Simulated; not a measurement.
# VF6Cs2Tl, PBE +U: a self-consistent calculation at fixed positions

Program: an electronic-structure code (development build), plane waves with its own PAW datasets. The cell is strained, with displaced atoms. It was generated, and needn't be a real material.

## Input

Lengths are in Å, energies in eV and positions fractional. Keys for the starting density, mixing and convergence are left out.

```yaml
crystal:
  lattice:
    - [0.000125, 4.650286, 4.650186]
    - [4.650436, -1.5e-05, 4.650326]
    - [4.650315, 4.650305, 0.000106]
  atoms:
    - { symbol: V, position: [0.97129, 0.026886, 0.988712] }
    - { symbol: F, position: [0.781236, 0.173928, 0.216642] }
    - { symbol: F, position: [0.194694, 0.802549, 0.178098] }
    - { symbol: F, position: [0.192987, 0.803871, 0.818648] }
    - { symbol: F, position: [0.82108, 0.211707, 0.764835] }
    - { symbol: F, position: [0.191969, 0.250864, 0.762068] }
    - { symbol: F, position: [0.780692, 0.808541, 0.211339] }
    - { symbol: Cs, position: [0.278256, 0.281168, 0.187747] }
    - { symbol: Cs, position: [0.801207, 0.701655, 0.732843] }
    - { symbol: Tl, position: [0.50966, 0.511763, 0.504985] }
kpoints:
  mp_grid: { grid: [4, 4, 4], shift: [0.0, 0.0, 0.0] }
magnetization:
  spin_polarized: true
scf:
  occupations: { method: fermi_dirac, width: 0.0182 }
hamiltonian:
  pseudopotentials: { kind: paw }
  xc: pbe
  hubbard:
    projectors: all-electron-ortho-atomic
    sites: [{ species: V, l: d, u: 2.45, j: 0.42 }]
basis:
  ecutwfc: 420
```

## Result

- Free energy: -30556.0024 eV per cell, -3055.6002 eV per atom (its zero depends on the PAW datasets)
- Energy extrapolated to zero smearing: -30556.0024 eV per cell
- Valence electrons: 86
- k-points at the start of the run: 36
- Spin: collinear
- Total spin moment of the cell: about 2.0 μB

Electrons near each atom are the smooth valence density's integral over a sphere (radii in Å: V 1.40, F 0.96, Cs 1.40, Tl 1.40). The spheres may overlap, only waves up to 11 Å⁻¹ are summed, and the values aren't ionic charges. The spin moments are the program's own, from other spheres that don't overlap.

| Atom | Electrons | Spin moment, μB |
|---|---|---|
| V 1 | 13.95 | 1.35 |
| F 2 | 6.78 | 0.01 |
| F 3 | 6.72 | 0.01 |
| F 4 | 6.75 | 0.01 |
| F 5 | 6.79 | 0.01 |
| F 6 | 6.70 | 0.01 |
| F 7 | 6.73 | 0.02 |
| Cs 8 | 6.69 | 0.00 |
| Cs 9 | 6.70 | 0.00 |
| Tl 10 | 11.12 | 0.00 |

Eigenvalues of the Hubbard occupation matrices (spin up; spin down):

- V 1 3d: 0.15 0.19 0.24 0.99 0.99; 0.08 0.08 0.13 0.18 0.22

Long-wave Fourier components of the smooth valence density, as its integral over the cell times exp(-iG·r), in electrons:

| h k l | d, Å | Re | Im |
|---|---|---|---|
| 0 1 0 | 5.370 | 8.72 | -1.37 |
| 1 1 1 | 5.370 | 15.7 | 3.12 |
| 0 0 1 | 5.370 | 11.9 | 1.85 |
| 1 0 0 | 5.370 | 13.6 | 2.57 |
| 0 1 1 | 4.650 | 25.5 | -4.45 |
| 1 0 1 | 4.650 | 24.4 | 2.12 |
| 1 1 0 | 4.650 | 23.1 | 2.80 |
| 1 2 1 | 3.288 | 16.7 | -0.09 |
| 1 1 2 | 3.288 | 17.1 | 0.91 |
| 1 -1 0 | 3.288 | 15.4 | 4.10 |
| 0 1 -1 | 3.288 | 13.7 | 3.52 |
| 2 1 1 | 3.288 | 16.1 | -0.43 |
| 1 0 -1 | 3.288 | 13.8 | -7.12 |
| 0 2 1 | 2.804 | -1.62 | -0.91 |

This state isn't known to be the ground state.
